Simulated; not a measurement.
# P4H12Te, PBE: a self-consistent calculation at fixed positions

Program: an electronic-structure code (development build), plane waves with its own PAW datasets. The cell is a crystal's, with a point defect. It was generated, and needn't be a real material.

## Input

Lengths are in Å, energies in eV and positions fractional. Keys for the starting density, mixing and convergence are left out.

```yaml
crystal:
  lattice:
    - [6.874117, 0.08238, -0.171744]
    - [0.08238, 6.899505, -0.076361]
    - [-0.171744, -0.076361, 6.847256]
  atoms:
    - { symbol: P, position: [0.240502, 0.260047, 0.254573] }
    - { symbol: P, position: [0.243533, 0.755222, 0.744586] }
    - { symbol: P, position: [0.749158, 0.754987, 0.248419] }
    - { symbol: P, position: [0.754711, 0.250522, 0.747379] }
    - { symbol: H, position: [0.182856, 0.499795, 0.999688] }
    - { symbol: H, position: [0.014812, 0.672491, 0.506265] }
    - { symbol: H, position: [0.829595, 0.496178, 0.999763] }
    - { symbol: H, position: [0.994051, 0.322384, 0.502118] }
    - { symbol: H, position: [0.008751, 0.185703, 0.508647] }
    - { symbol: H, position: [0.502057, 0.005893, 0.682332] }
    - { symbol: H, position: [0.004847, 0.817085, 0.501312] }
    - { symbol: H, position: [0.498978, 0.001823, 0.331078] }
    - { symbol: H, position: [0.318695, 0.508981, 0.001133] }
    - { symbol: H, position: [0.495296, 0.010105, 0.19112] }
    - { symbol: H, position: [0.693122, 0.501817, 0.992687] }
    - { symbol: H, position: [0.502125, 0.002656, 0.818934] }
    - { symbol: Te, position: [0.779916, 0.25425, 0.265104] }
kpoints:
  mp_grid: { grid: [3, 3, 3], shift: [0.5, 0.0, 0.5] }
magnetization:
  spin_polarized: false
scf:
  occupations: { method: fermi_dirac }
  lower_state_search: "off"
hamiltonian:
  pseudopotentials: { kind: paw }
  xc: pbe
basis:
  ecutwfc: 420
```

## Result

- Free energy: -10174.2176 eV per cell, -598.4834 eV per atom (its zero depends on the PAW datasets)
- Energy extrapolated to zero smearing: -10174.0332 eV per cell
- Valence electrons: 48
- k-points at the start of the run: 14
- Spin: not polarised

Electrons near each atom are the smooth valence density's integral over a sphere (radii in Å: P 1.39, H 0.66, Te 1.40). The spheres may overlap, only waves up to 11 Å⁻¹ are summed, and the values aren't ionic charges.

| Atom | Electrons |
|---|---|
| P 1 | 3.79 |
| P 2 | 3.77 |
| P 3 | 3.79 |
| P 4 | 3.78 |
| H 5 | 0.61 |
| H 6 | 0.57 |
| H 7 | 0.62 |
| H 8 | 0.62 |
| H 9 | 0.61 |
| H 10 | 0.61 |
| H 11 | 0.57 |
| H 12 | 0.60 |
| H 13 | 0.61 |
| H 14 | 0.60 |
| H 15 | 0.62 |
| H 16 | 0.61 |
| Te 17 | 13.82 |

Long-wave Fourier components of the smooth valence density, as its integral over the cell times exp(-iG·r), in electrons:

| h k l | d, Å | Re | Im |
|---|---|---|---|
| 0 1 0 | 6.897 | -0.48 | -14.2 |
| 1 0 0 | 6.866 | 3.25 | 13.7 |
| 0 0 1 | 6.840 | -1.72 | -13.8 |
| 1 0 -1 | 4.971 | -15.4 | 1.36 |
| 1 1 0 | 4.923 | 9.22 | -2.63 |
| 0 1 -1 | 4.909 | 9.52 | 0.78 |
| 1 -1 0 | 4.811 | -15.7 | 2.37 |
| 0 1 1 | 4.806 | -15.4 | 1.82 |
| 1 0 1 | 4.730 | 9.09 | -3.10 |
| 1 1 -1 | 4.096 | 1.18 | 0.40 |
| 1 -1 -1 | 3.972 | -1.10 | -0.81 |
| 1 1 1 | 3.903 | -3.32 | -0.27 |
| 1 -1 1 | 3.898 | 3.56 | 0.49 |
| 0 2 0 | 3.448 | -15.5 | 0.88 |

This state isn't known to be the ground state.
